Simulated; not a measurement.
# Rh6Pa2, a composed functional: a self-consistent calculation at fixed positions

Program: an electronic-structure code (development build), plane waves with its own PAW datasets. The cell is strained, with displaced atoms. It was generated, and needn't be a real material.

## Input

Lengths are in Å, energies in eV and positions fractional. Keys for the starting density, mixing and convergence are left out.

```yaml
crystal:
  lattice:
    - [8.342895, 0.001441, 0.009965]
    - [0.000721, 4.167394, 0.002246]
    - [0.004982, 0.002246, 4.168885]
  atoms:
    - { symbol: Rh, position: [0.001109, 0.501035, 0.47242] }
    - { symbol: Rh, position: [0.485816, 0.48559, 0.499841] }
    - { symbol: Rh, position: [0.247843, 0.972688, 0.484277] }
    - { symbol: Rh, position: [0.755546, 0.995194, 0.507965] }
    - { symbol: Rh, position: [0.234215, 0.474691, 0.982493] }
    - { symbol: Rh, position: [0.746394, 0.488153, 0.980581] }
    - { symbol: Pa, position: [0.99591, 0.016632, 0.033625] }
    - { symbol: Pa, position: [0.51101, 0.986435, 0.996429] }
kpoints:
  mp_grid: { grid: [2, 4, 4], shift: [0.5, 0.5, 0.0] }
magnetization:
  spin_polarized: false
scf:
  occupations: { method: fermi_dirac }
  lower_state_search: "off"
hamiltonian:
  pseudopotentials: { kind: paw }
  xc: { exchange: b88, correlation: pbe }
basis:
  ecutwfc: 420
```

## Result

- Free energy: -65925.3862 eV per cell, -8240.6733 eV per atom (its zero depends on the PAW datasets)
- Energy extrapolated to zero smearing: -65925.2686 eV per cell
- Valence electrons: 128
- k-points at the start of the run: 16
- Spin: not polarised

Electrons near each atom are the smooth valence density's integral over a sphere (radii in Å: Rh 1.40, Pa 1.40). The spheres may overlap, only waves up to 11 Å⁻¹ are summed, and the values aren't ionic charges.

| Atom | Electrons |
|---|---|
| Rh 1 | 16.28 |
| Rh 2 | 16.20 |
| Rh 3 | 16.21 |
| Rh 4 | 16.26 |
| Rh 5 | 16.21 |
| Rh 6 | 16.25 |
| Pa 7 | 9.86 |
| Pa 8 | 9.76 |

Long-wave Fourier components of the smooth valence density, as its integral over the cell times exp(-iG·r), in electrons:

| h k l | d, Å | Re | Im |
|---|---|---|---|
| 1 0 0 | 8.343 | 2.08 | -0.40 |
| 2 0 0 | 4.171 | -11.7 | -1.16 |
| 0 0 1 | 4.169 | -11.7 | -1.32 |
| 0 1 0 | 4.167 | -11.7 | -1.71 |
| 1 0 1 | 3.733 | -1.63 | -1.79 |
| 1 1 0 | 3.729 | 0.18 | 1.62 |
| 1 -1 0 | 3.728 | -1.00 | 1.96 |
| 1 0 -1 | 3.726 | 2.39 | 5.40 |
| 2 0 1 | 2.952 | -11.4 | -9.78 |
| 0 1 1 | 2.949 | -11.6 | -5.72 |
| 2 1 0 | 2.949 | -12.3 | 0.22 |
| 2 -1 0 | 2.948 | -12.1 | 1.55 |
| 0 1 -1 | 2.946 | -12.2 | -1.82 |
| 2 0 -1 | 2.945 | -11.9 | -0.54 |

This state isn't known to be the ground state.
